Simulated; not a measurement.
# CrO2H, r2SCANh: a self-consistent calculation at fixed positions

Program: an electronic-structure code (development build), plane waves with its own PAW datasets. The cell is strained, with displaced atoms. It was generated, and needn't be a real material.

## Input

Lengths are in Å, energies in eV and positions fractional. Keys for the starting density, mixing and convergence are left out.

```yaml
crystal:
  lattice:
    - [2.986707, 0.081982, -0.007233]
    - [-1.422355, 2.564684, 0.043111]
    - [-0.05822, -1.668466, 4.538944]
  atoms:
    - { symbol: Cr, position: [0.981887, 0.996868, 0.987448], spin: 3.0 }
    - { symbol: O, position: [0.614852, 0.202946, 0.794808], spin: 0.0 }
    - { symbol: O, position: [0.414416, 0.783236, 0.234675], spin: 0.0 }
    - { symbol: H, position: [0.523474, 0.987439, 0.47179], spin: 0.0 }
kpoints:
  mp_grid: { grid: [4, 4, 2], shift: [0, 0, 0] }
magnetization:
  spin_polarized: true
scf:
  occupations: { method: fermi_dirac }
hamiltonian:
  pseudopotentials: { kind: paw }
  xc: r2scanh
basis:
  ecutwfc: 500
```

## Result

The hybrid ran on the mesh above. Its free energy and density were then corrected to a 7×7×4 mesh, by adding the change that an r2SCAN run showed between the two meshes.

- Free energy: -4537.1460 eV per cell, -1134.2865 eV per atom (its zero depends on the PAW datasets)
- Valence electrons: 27
- k-points at the start of the run: 20
- Spin: collinear
- Total spin moment of the cell: about 3.0 μB

Electrons near each atom are the smooth valence density's integral over a sphere (radii in Å: Cr 1.40, O 0.95, H 0.66). The spheres may overlap, only waves up to 11 Å⁻¹ are summed, and the values aren't ionic charges. The spin moments are the program's own, from other spheres that don't overlap.

| Atom | Electrons | Spin moment, μB |
|---|---|---|
| Cr 1 | 14.08 | 2.32 |
| O 2 | 5.85 | 0.02 |
| O 3 | 5.87 | 0.01 |
| H 4 | 0.81 | 0.01 |

Long-wave Fourier components of the smooth valence density, as the integral over the cell of the density times exp(-iG·r), in electrons:

| h k l | d, Å | Re | Im |
|---|---|---|---|
| 0 0 1 | 4.564 | 12.6 | 0.57 |
| 1 0 0 | 2.608 | 1.35 | 1.65 |
| 0 1 -1 | 2.542 | 0.67 | -1.45 |
| 1 -1 0 | 2.496 | 1.69 | 1.66 |
| 1 0 -1 | 2.464 | 11.8 | 0.18 |
| 0 1 0 | 2.457 | 10.4 | 0.26 |
| 1 -1 1 | 2.357 | 11.5 | 0.48 |
| 0 0 2 | 2.282 | 1.21 | 2.56 |
| 1 0 1 | 2.107 | 2.50 | 2.27 |
| 1 -1 -1 | 2.054 | 2.27 | 0.19 |
| 0 1 -2 | 2.042 | 3.43 | -1.88 |
| 0 1 1 | 1.915 | 11.8 | 0.25 |
| 1 0 -2 | 1.895 | 11.5 | 0.38 |
| 1 -1 2 | 1.840 | 10.4 | -0.18 |

This state isn't known to be the ground state. The atoms' spin moments are those before the correction to the finer mesh. A hybrid can settle in a wrong state on a partly filled d or f shell, so these values are doubtful.
